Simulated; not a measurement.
# Sb2Rh2La2, PBE with spin-orbit coupling: a self-consistent calculation at fixed positions

Program: an electronic-structure code (development build), plane waves with its own PAW datasets. The cell is a known structure type with other elements put in, at an estimated volume. It was generated, and needn't be a real material.

## Input

Lengths are in Å, energies in eV and positions fractional. Keys for the starting density, mixing and convergence are left out.

```yaml
crystal:
  lattice:
    - [0.0, 4.281846, 0.0]
    - [4.281846, 0.0, 0.0]
    - [2.140923, 2.140923, -7.644327]
  atoms:
    - { symbol: Sb, position: [0.0, 0.0, 0.0] }
    - { symbol: Sb, position: [0.75, 0.25, 0.5] }
    - { symbol: Rh, position: [0.16511, 0.16511, 0.66978] }
    - { symbol: Rh, position: [0.91511, 0.41511, 0.16978] }
    - { symbol: La, position: [0.5808, 0.5808, 0.8384] }
    - { symbol: La, position: [0.3308, 0.8308, 0.3384] }
kpoints:
  mp_grid: { grid: [5, 5, 3], shift: [0.0, 0.0, 0.0] }
magnetization:
  noncollinear: true
  spin_orbit: true
scf:
  occupations: { method: fermi_dirac }
hamiltonian:
  pseudopotentials: { kind: paw_fr }
  xc: pbe
basis:
  ecutwfc: 420
```

## Result

- Free energy: -38299.3633 eV per cell, -6383.2272 eV per atom (its zero depends on the PAW datasets)
- Energy extrapolated to zero smearing: -38299.2990 eV per cell
- Valence electrons: 86
- k-points at the start of the run: 24
- Spin: spinor wavefunctions, with every site's spin moment under 0.01 μB

Electrons near each atom are the smooth valence density's integral over a sphere (radii in Å: Sb 1.40, Rh 1.40, La 1.40). The spheres may overlap, only waves up to 11 Å⁻¹ are summed, and the values aren't ionic charges.

| Atom | Electrons |
|---|---|
| Sb 1 | 13.53 |
| Sb 2 | 13.53 |
| Rh 3 | 16.52 |
| Rh 4 | 16.52 |
| La 5 | 8.23 |
| La 6 | 8.23 |

Long-wave Fourier components of the smooth valence density, as the integral over the cell of the density times exp(-iG·r), in electrons:

| h k l | d, Å | Re | Im |
|---|---|---|---|
| 0 1 0 | 4.123 | 4.03 | -20.8 |
| 0 1 1 | 4.123 | 4.03 | 20.8 |
| 1 0 0 | 4.123 | 20.8 | 4.03 |
| 1 0 1 | 4.123 | 20.8 | -4.03 |
| 0 0 2 | 3.822 | 2.60 | -11.4 |
| 0 1 2 | 3.278 | -6.48 | -2.03 |
| 0 1 -1 | 3.278 | -6.48 | 2.03 |
| 1 0 2 | 3.278 | 2.03 | -6.48 |
| 1 0 -1 | 3.278 | 2.03 | 6.48 |
| 1 1 0 | 2.815 | 10.7 | -23.8 |
| 1 1 2 | 2.815 | 10.7 | 23.8 |
| 1 -1 1 | 2.815 | 10.7 | 23.8 |
| 1 -1 -1 | 2.815 | 10.7 | -23.8 |
| 0 1 3 | 2.488 | 23.3 | 4.35 |

This state isn't known to be the ground state.
